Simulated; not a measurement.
# C2V6In2, a composed functional: a self-consistent calculation at fixed positions

Program: an electronic-structure code (development build), plane waves with its own PAW datasets. The cell is a known structure type with other elements put in, then strained and with its atoms displaced. It was generated, and needn't be a real material.

## Input

Lengths are in Å, energies in eV and positions fractional. Keys for the starting density, mixing and convergence are left out.

```yaml
crystal:
  lattice:
    - [3.245929, -0.016477, -0.03311]
    - [1.649671, -5.158982, 0.108372]
    - [0.081494, 0.189707, -7.734767]
  atoms:
    - { symbol: C, position: [0.510941, 0.970485, 0.999463] }
    - { symbol: C, position: [0.516239, 0.002996, 0.503797] }
    - { symbol: V, position: [0.131975, 0.743026, 0.941164] }
    - { symbol: V, position: [0.864171, 0.253064, 0.44558] }
    - { symbol: V, position: [0.88764, 0.25563, 0.055167] }
    - { symbol: V, position: [0.142757, 0.735211, 0.548796] }
    - { symbol: In, position: [0.760876, 0.497859, 0.755699] }
    - { symbol: In, position: [0.223004, 0.508174, 0.247984] }
    - { symbol: V, position: [0.453387, 0.087357, 0.753412] }
    - { symbol: V, position: [0.530666, 0.90815, 0.24917] }
kpoints:
  mp_grid: { grid: [6, 4, 3], shift: [0.5, 0.0, 0.0] }
magnetization:
  spin_polarized: false
scf:
  occupations: { method: fermi_dirac, width: 0.057 }
  lower_state_search: "off"
hamiltonian:
  pseudopotentials: { kind: paw }
  xc: { exchange: r2scan, correlation: pbesol }
basis:
  ecutwfc: 500
```

## Result

- Free energy: -29270.5853 eV per cell, -2927.0585 eV per atom (its zero depends on the PAW datasets)
- Energy extrapolated to zero smearing: -29270.5553 eV per cell
- Valence electrons: 112
- k-points at the start of the run: 36
- Spin: not polarised

Electrons near each atom are the smooth valence density's integral over a sphere (radii in Å: C 1.06, V 1.40, In 1.40). The spheres may overlap, only waves up to 11 Å⁻¹ are summed, and the values aren't ionic charges.

| Atom | Electrons |
|---|---|
| C 1 | 4.09 |
| C 2 | 4.05 |
| V 3 | 12.68 |
| V 4 | 12.43 |
| V 5 | 12.40 |
| V 6 | 12.40 |
| In 7 | 12.15 |
| In 8 | 12.16 |
| V 9 | 12.60 |
| V 10 | 12.62 |

Long-wave Fourier components of the smooth valence density, as its integral over the cell times exp(-iG·r), in electrons:

| h k l | d, Å | Re | Im |
|---|---|---|---|
| 0 0 1 | 7.727 | 0.62 | -0.05 |
| 0 1 0 | 5.146 | 2.03 | 1.17 |
| 0 1 -1 | 4.383 | 2.24 | 0.42 |
| 0 1 1 | 4.189 | -2.10 | 0.35 |
| 0 0 2 | 3.863 | -1.74 | 1.52 |
| 0 1 -2 | 3.165 | 5.52 | -0.08 |
| 1 1 0 | 3.105 | 1.45 | -1.54 |
| 1 0 0 | 3.085 | 3.66 | -1.34 |
| 0 1 2 | 3.019 | 3.83 | 0.06 |
| 1 0 1 | 2.900 | -1.86 | -1.30 |
| 1 1 1 | 2.886 | 0.38 | -1.35 |
| 1 1 -1 | 2.876 | -3.12 | -1.75 |
| 1 0 -1 | 2.832 | 3.59 | 0.64 |
| 0 0 3 | 2.575 | -2.79 | 0.03 |

This state isn't known to be the ground state.
